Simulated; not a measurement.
# Si2Os2Zr, PBE: a self-consistent calculation at fixed positions

Program: an electronic-structure code (development build), plane waves with its own PAW datasets. The cell is a known structure type with other elements put in, then strained and with its atoms displaced. It was generated, and needn't be a real material.

## Input

Lengths are in Å, energies in eV and positions fractional. Keys for the starting density, mixing and convergence are left out.

```yaml
crystal:
  lattice:
    - [0.045995, 3.919609, 0.042809]
    - [3.949665, 0.045995, -0.008461]
    - [2.007868, 1.932018, -4.576865]
  atoms:
    - { symbol: Si, position: [0.381128, 0.3713, 0.258609] }
    - { symbol: Si, position: [0.624585, 0.636343, 0.747192] }
    - { symbol: Os, position: [0.752619, 0.257704, 0.494029] }
    - { symbol: Os, position: [0.25579, 0.747462, 0.500037] }
    - { symbol: Zr, position: [0.002333, 0.986315, 0.005699] }
kpoints:
  mp_grid: { grid: [5, 5, 4], shift: [0.5, 0.0, 0.5] }
magnetization:
  spin_polarized: false
scf:
  occupations: { method: fermi_dirac }
  lower_state_search: "off"
hamiltonian:
  pseudopotentials: { kind: paw }
  xc: pbe
basis:
  ecutwfc: 420
```

## Result

- Free energy: -28226.3813 eV per cell, -5645.2763 eV per atom (its zero depends on the PAW datasets)
- Energy extrapolated to zero smearing: -28226.3501 eV per cell
- Valence electrons: 52
- k-points at the start of the run: 50
- Spin: not polarised

Electrons near each atom are the smooth valence density's integral over a sphere (radii in Å: Si 1.40, Os 1.40, Zr 1.40). The spheres may overlap, only waves up to 11 Å⁻¹ are summed, and the values aren't ionic charges.

| Atom | Electrons |
|---|---|
| Si 1 | 4.94 |
| Si 2 | 4.77 |
| Os 3 | 15.66 |
| Os 4 | 15.65 |
| Zr 5 | 10.00 |

Long-wave Fourier components of the smooth valence density, as its integral over the cell times exp(-iG·r), in electrons:

| h k l | d, Å | Re | Im |
|---|---|---|---|
| 0 0 1 | 4.593 | -16.6 | -0.78 |
| 0 1 1 | 3.634 | 4.98 | 0.48 |
| 1 0 0 | 3.633 | 4.46 | -0.06 |
| 0 1 0 | 3.622 | 4.12 | 0.69 |
| 1 0 1 | 3.576 | 5.47 | -0.28 |
| 1 1 1 | 2.814 | -9.82 | 0.49 |
| 1 -1 0 | 2.749 | -9.67 | -0.35 |
| 1 0 -1 | 2.439 | 5.10 | 0.10 |
| 0 1 2 | 2.425 | 5.26 | 0.02 |
| 0 1 -1 | 2.414 | 5.85 | 0.50 |
| 1 1 0 | 2.413 | 18.3 | -0.28 |
| 1 0 2 | 2.387 | 4.35 | -0.42 |
| 1 1 2 | 2.387 | 17.9 | -0.06 |
| 1 -1 -1 | 2.379 | 17.9 | -0.67 |

This state isn't known to be the ground state.
